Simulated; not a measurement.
# RbClO3, a composed functional: a self-consistent calculation at fixed positions

Program: an electronic-structure code (development build), plane waves with its own PAW datasets. The cell is a known structure type with other elements put in, then strained and with its atoms displaced. It was generated, and needn't be a real material.

## Input

Lengths are in Å, energies in eV and positions fractional. Keys for the starting density, mixing and convergence are left out.

```yaml
crystal:
  lattice:
    - [3.188546, 1.927116, 2.608828]
    - [-3.130044, 1.720906, 2.679519]
    - [-0.149332, -3.535684, 2.568456]
  atoms:
    - { symbol: Rb, position: [0.0107, 0.979879, 0.011209] }
    - { symbol: Cl, position: [0.464767, 0.467496, 0.468734] }
    - { symbol: O, position: [0.525857, 0.153427, 0.519582] }
    - { symbol: O, position: [0.52118, 0.524374, 0.161421] }
    - { symbol: O, position: [0.161885, 0.509629, 0.525519] }
kpoints:
  mp_grid: { grid: [4, 4, 4], shift: [0.0, 0.0, 0.0] }
magnetization:
  spin_polarized: false
scf:
  occupations: { method: fermi_dirac }
  lower_state_search: "off"
hamiltonian:
  pseudopotentials: { kind: paw }
  xc: { exchange: rpbe, correlation: pbe }
basis:
  ecutwfc: 420
```

## Result

- Free energy: -6060.1165 eV per cell, -1212.0233 eV per atom (its zero depends on the PAW datasets)
- Energy extrapolated to zero smearing: -6060.1165 eV per cell
- Valence electrons: 34
- k-points at the start of the run: 36
- Spin: not polarised

Electrons near each atom are the smooth valence density's integral over a sphere (radii in Å: Rb 1.40, Cl 1.28, O 0.95). The spheres may overlap, only waves up to 11 Å⁻¹ are summed, and the values aren't ionic charges.

| Atom | Electrons |
|---|---|
| Rb 1 | 7.46 |
| Cl 2 | 10.26 |
| O 3 | 6.03 |
| O 4 | 6.11 |
| O 5 | 6.04 |

Long-wave Fourier components of the smooth valence density, as the integral over the cell of the density times exp(-iG·r), in electrons:

| h k l | d, Å | Re | Im |
|---|---|---|---|
| 1 0 0 | 4.545 | -6.38 | -4.36 |
| 0 1 0 | 4.455 | -6.15 | -3.36 |
| 0 0 1 | 4.361 | -6.32 | -4.23 |
| 0 1 1 | 3.224 | 8.32 | 8.88 |
| 1 1 0 | 3.211 | 7.96 | 8.55 |
| 1 0 -1 | 3.196 | 6.58 | -0.14 |
| 1 -1 0 | 3.153 | 6.46 | -0.24 |
| 1 0 1 | 3.100 | 8.10 | 7.66 |
| 0 1 -1 | 3.020 | 5.86 | 1.26 |
| 1 -1 -1 | 2.642 | 8.32 | 3.82 |
| 1 1 1 | 2.618 | 5.02 | -12.9 |
| 1 1 -1 | 2.555 | 8.38 | -3.92 |
| 1 -1 1 | 2.477 | 7.54 | -5.50 |
| 2 0 0 | 2.273 | 9.53 | -4.99 |

This state isn't known to be the ground state.
